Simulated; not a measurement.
# Y2C2I2LuZn, r2SCAN: a self-consistent calculation at fixed positions

Program: an electronic-structure code (development build), plane waves with its own PAW datasets. The cell is a stack of two films. It was generated, and needn't be a real material.

## Input

Lengths are in Å, energies in eV and positions fractional. Keys for the starting density, mixing and convergence are left out.

```yaml
crystal:
  lattice:
    - [3.938402, -0.005999, 0.013996]
    - [-0.949243, -3.570465, -0.049295]
    - [0.055928, 0.201282, 15.462088]
  atoms:
    - { symbol: "Y", position: [0.313372, 0.797156, 0.07182] }
    - { symbol: "Y", position: [0.782277, 0.528359, 0.271728] }
    - { symbol: C, position: [0.90165, 0.084492, 0.150974] }
    - { symbol: C, position: [0.201237, 0.244013, 0.195338] }
    - { symbol: I, position: [0.441667, 0.859868, 0.413569] }
    - { symbol: I, position: [0.811334, 0.538337, 0.660573] }
    - { symbol: Lu, position: [0.250195, 0.027305, 0.820556] }
    - { symbol: Zn, position: [0.750943, 0.529552, 0.924685] }
kpoints:
  mp_grid: { grid: [5, 5, 2], shift: [0.5, 0.0, 0.0] }
magnetization:
  spin_polarized: false
scf:
  occupations: { method: fermi_dirac }
  lower_state_search: "off"
hamiltonian:
  pseudopotentials: { kind: paw }
  xc: r2scan
basis:
  ecutwfc: 500
```

## Result

- Free energy: -41352.3918 eV per cell, -5169.0490 eV per atom (its zero depends on the PAW datasets)
- Energy extrapolated to zero smearing: -41352.3354 eV per cell
- Valence electrons: 101
- k-points at the start of the run: 26
- Spin: not polarised

Electrons near each atom are the smooth valence density's integral over a sphere (radii in Å: Y 1.40, C 1.06, I 1.40, Lu 1.40, Zn 1.40). The spheres may overlap, only waves up to 11 Å⁻¹ are summed, and the values aren't ionic charges.

| Atom | Electrons |
|---|---|
| Y 1 | 8.78 |
| Y 2 | 8.82 |
| C 3 | 4.09 |
| C 4 | 4.11 |
| I 5 | 15.15 |
| I 6 | 15.07 |
| Lu 7 | 22.63 |
| Zn 8 | 11.18 |

Long-wave Fourier components of the smooth valence density, as its integral over the cell times exp(-iG·r), in electrons:

| h k l | d, Å | Re | Im |
|---|---|---|---|
| 0 0 1 | 15.458 | 9.63 | 11.0 |
| 0 0 2 | 7.729 | -14.8 | 16.0 |
| 0 0 3 | 5.153 | -5.62 | -6.67 |
| 0 0 4 | 3.865 | -19.2 | 4.54 |
| 1 0 0 | 3.808 | -4.80 | -3.49 |
| 1 0 1 | 3.697 | 10.1 | -1.23 |
| 1 0 -1 | 3.697 | 2.59 | -14.8 |
| 0 1 0 | 3.571 | 3.62 | 13.1 |
| 0 1 -1 | 3.499 | -0.86 | -7.83 |
| 0 1 1 | 3.460 | 7.50 | -3.09 |
| 1 0 2 | 3.416 | 3.42 | -10.5 |
| 1 0 -2 | 3.415 | -24.3 | 16.4 |
| 0 1 -2 | 3.274 | 0.27 | -6.72 |
| 0 1 2 | 3.210 | -5.62 | 27.3 |

This state isn't known to be the ground state.
